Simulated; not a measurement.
# SeO2, r2SCAN0: a self-consistent calculation at fixed positions

Program: an electronic-structure code (development build), plane waves with its own PAW datasets. The cell is a known structure type with other elements put in, at an estimated volume. It was generated, and needn't be a real material.

## Input

Lengths are in Å, energies in eV and positions fractional. Keys for the starting density, mixing and convergence are left out.

```yaml
crystal:
  lattice:
    - [0.0, 3.030403, 3.030403]
    - [3.030403, 0.0, 3.030403]
    - [3.030403, 3.030403, 0.0]
  atoms:
    - { symbol: Se, position: [0.0, 0.0, 0.0] }
    - { symbol: O, position: [0.25, 0.25, 0.25] }
    - { symbol: O, position: [0.75, 0.75, 0.75] }
kpoints:
  mp_grid: { grid: [3, 3, 3], shift: [0, 0, 0] }
magnetization:
  spin_polarized: false
scf:
  occupations: { method: cold, width: 0.0606 }
hamiltonian:
  pseudopotentials: { kind: paw }
  xc: r2scan0
basis:
  ecutwfc: 500
```

## Result

The hybrid ran on the mesh above. Its free energy and density were then corrected to a 5×5×5 mesh, by adding the change that an r2SCAN run showed between the two meshes.

- Free energy: -6602.5523 eV per cell, -2200.8508 eV per atom (its zero depends on the PAW datasets)
- Valence electrons: 28
- k-points at the start of the run: 4
- Spin: not polarised

Electrons near each atom are the smooth valence density's integral over a sphere (radii in Å: Se 1.40, O 0.95). The spheres may overlap, only waves up to 11 Å⁻¹ are summed, and the values aren't ionic charges.

| Atom | Electrons |
|---|---|
| Se 1 | 13.91 |
| O 2 | 5.29 |
| O 3 | 5.29 |

Long-wave Fourier components of the smooth valence density, as its integral over the cell times exp(-iG·r), in electrons:

| h k l | d, Å | Re | Im |
|---|---|---|---|
| 0 0 1 | 3.499 | 11.4 | 0.00 |
| 0 1 0 | 3.499 | 11.4 | 0.00 |
| 1 0 0 | 3.499 | 11.4 | 0.00 |
| 1 1 1 | 3.499 | 11.4 | 0.00 |
| 0 1 1 | 3.030 | 1.75 | 0.00 |
| 1 0 1 | 3.030 | 1.75 | 0.00 |
| 1 1 0 | 3.030 | 1.75 | 0.00 |
| 0 1 -1 | 2.143 | 14.6 | 0.00 |
| 1 0 -1 | 2.143 | 14.6 | 0.00 |
| 1 1 2 | 2.143 | 14.6 | 0.00 |
| 1 2 1 | 2.143 | 14.6 | 0.00 |
| 1 -1 0 | 2.143 | 14.6 | 0.00 |
| 2 1 1 | 2.143 | 14.6 | 0.00 |
| 0 1 2 | 1.827 | 7.10 | 0.00 |

This state isn't known to be the ground state.
